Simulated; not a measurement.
# AlY, r2SCAN: a self-consistent calculation at fixed positions

Program: an electronic-structure code (development build), plane waves with its own PAW datasets. The cell is a known structure type with other elements put in, at an estimated volume, with no exact symmetry. It was generated, and needn't be a real material.

## Input

Lengths are in Å, energies in eV and positions fractional. Keys for the starting density, mixing and convergence are left out.

```yaml
crystal:
  lattice:
    - [-0.00384794, 2.62970628, 2.62395872]
    - [2.631922, -0.00853884, 2.62864861]
    - [2.63697671, 2.63945089, -0.01359256]
  atoms:
    - { symbol: Al, position: [0.039017, 0.966734, 0.991839] }
    - { symbol: "Y", position: [0.501054, 0.464868, 0.526818] }
kpoints:
  mp_grid: { grid: [6, 6, 6], shift: [0.0, 0.0, 0.5] }
magnetization:
  spin_polarized: false
scf:
  occupations: { method: fermi_dirac }
  lower_state_search: "off"
hamiltonian:
  pseudopotentials: { kind: paw }
  xc: r2scan
basis:
  ecutwfc: 500
```

## Result

- Free energy: -4398.2469 eV per cell, -2199.1234 eV per atom (its zero depends on the PAW datasets)
- Energy extrapolated to zero smearing: -4398.2187 eV per cell
- Valence electrons: 14
- k-points at the start of the run: 108
- Spin: not polarised

Electrons near each atom are the smooth valence density's integral over a sphere (radii in Å: Al 1.40, Y 1.40). The spheres may overlap, only waves up to 11 Å⁻¹ are summed, and the values aren't ionic charges.

| Atom | Electrons |
|---|---|
| Al 1 | 2.50 |
| Y 2 | 9.36 |

Long-wave Fourier components of the smooth valence density, as the integral over the cell of the density times exp(-iG·r), in electrons:

| h k l | d, Å | Re | Im |
|---|---|---|---|
| 0 0 1 | 3.055 | -4.78 | 0.94 |
| 0 1 0 | 3.047 | -4.72 | -1.07 |
| 1 0 0 | 3.040 | -4.85 | -0.10 |
| 1 1 1 | 3.034 | -4.82 | -0.24 |
| 1 0 1 | 2.639 | 4.55 | -0.81 |
| 0 1 1 | 2.636 | 4.59 | 0.31 |
| 1 1 0 | 2.633 | 4.50 | 0.89 |
| 0 1 -1 | 1.870 | 2.16 | 0.93 |
| 1 0 -1 | 1.866 | 2.31 | 0.45 |
| 1 1 2 | 1.865 | 2.31 | -0.32 |
| 1 -1 0 | 1.865 | 2.29 | -0.49 |
| 1 2 1 | 1.860 | 2.24 | 0.62 |
| 2 1 1 | 1.857 | 2.32 | 0.14 |
| 1 0 2 | 1.595 | -1.63 | 0.55 |

This state isn't known to be the ground state.
